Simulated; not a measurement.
# Au2TlCo2, PBE: a self-consistent calculation at fixed positions

Program: an electronic-structure code (development build), plane waves with its own PAW datasets. The cell is a known structure type with other elements put in, at an estimated volume. It was generated, and needn't be a real material.

## Input

Lengths are in Å, energies in eV and positions fractional. Keys for the starting density, mixing and convergence are left out.

```yaml
crystal:
  lattice:
    - [0.0, 3.626626, 0.0]
    - [3.626626, 0.0, 0.0]
    - [1.813313, 1.813313, -6.279948]
  atoms:
    - { symbol: Au, position: [0.3474, 0.3474, 0.3052] }
    - { symbol: Au, position: [0.6526, 0.6526, 0.6948] }
    - { symbol: Tl, position: [0.0, 0.0, 0.0] }
    - { symbol: Co, position: [0.75, 0.25, 0.5], spin: 3, spin_axis: [0.26732, 0.26732, -0.92579] }
    - { symbol: Co, position: [0.25, 0.75, 0.5], spin: -3, spin_axis: [0.26732, 0.26732, -0.92579] }
kpoints:
  mp_grid: { grid: [5, 5, 3], shift: [0.0, 0.0, 0.5] }
magnetization:
  noncollinear: true
  spin_orbit: false
scf:
  occupations: { method: fermi_dirac }
hamiltonian:
  pseudopotentials: { kind: paw }
  xc: pbe
basis:
  ecutwfc: 420
```

## Result

- Free energy: -47987.4823 eV per cell, -9597.4965 eV per atom (its zero depends on the PAW datasets)
- Energy extrapolated to zero smearing: -47987.4027 eV per cell
- Valence electrons: 85
- k-points at the start of the run: 75 (the crystal's symmetry wasn't imposed)
- Spin: spinor wavefunctions
- Total spin moment of the cell: about (-0.8, -0.8, 2.9) μB

Electrons near each atom are the smooth valence density's integral over a sphere (radii in Å: Au 1.40, Tl 1.40, Co 1.39). The spheres may overlap, only waves up to 11 Å⁻¹ are summed, and the values aren't ionic charges. The spin moments are the program's own, under a smooth weight round each atom that overlaps its neighbours', so an atom can show some of a neighbour's spin and they needn't add up to the total.

| Atom | Electrons | Spin moment (x, y, z), μB |
|---|---|---|
| Au 1 | 18.60 | -0.06, -0.06, 0.21 |
| Au 2 | 18.60 | -0.06, -0.06, 0.21 |
| Tl 3 | 11.22 | 0.00, 0.00, 0.00 |
| Co 4 | 18.10 | -0.37, -0.37, 1.27 |
| Co 5 | 18.10 | -0.37, -0.37, 1.27 |

Long-wave Fourier components of the smooth valence density, as its integral over the cell times exp(-iG·r), in electrons:

| h k l | d, Å | Re | Im |
|---|---|---|---|
| 0 0 1 | 6.280 | -31.9 | 0.00 |
| 0 1 0 | 3.484 | -7.08 | 0.00 |
| 0 1 1 | 3.484 | -7.08 | 0.00 |
| 1 0 0 | 3.484 | -7.08 | 0.00 |
| 1 0 1 | 3.484 | -7.08 | 0.00 |
| 0 0 2 | 3.140 | 14.4 | 0.00 |
| 0 1 2 | 2.741 | 26.9 | 0.00 |
| 0 1 -1 | 2.741 | 26.9 | 0.00 |
| 1 0 2 | 2.741 | 26.9 | 0.00 |
| 1 0 -1 | 2.741 | 26.9 | 0.00 |
| 1 1 1 | 2.564 | 2.56 | 0.00 |
| 1 -1 0 | 2.564 | 2.56 | 0.00 |
| 1 1 0 | 2.374 | 20.8 | 0.00 |
| 1 1 2 | 2.374 | 20.8 | 0.00 |

This state isn't known to be the ground state.
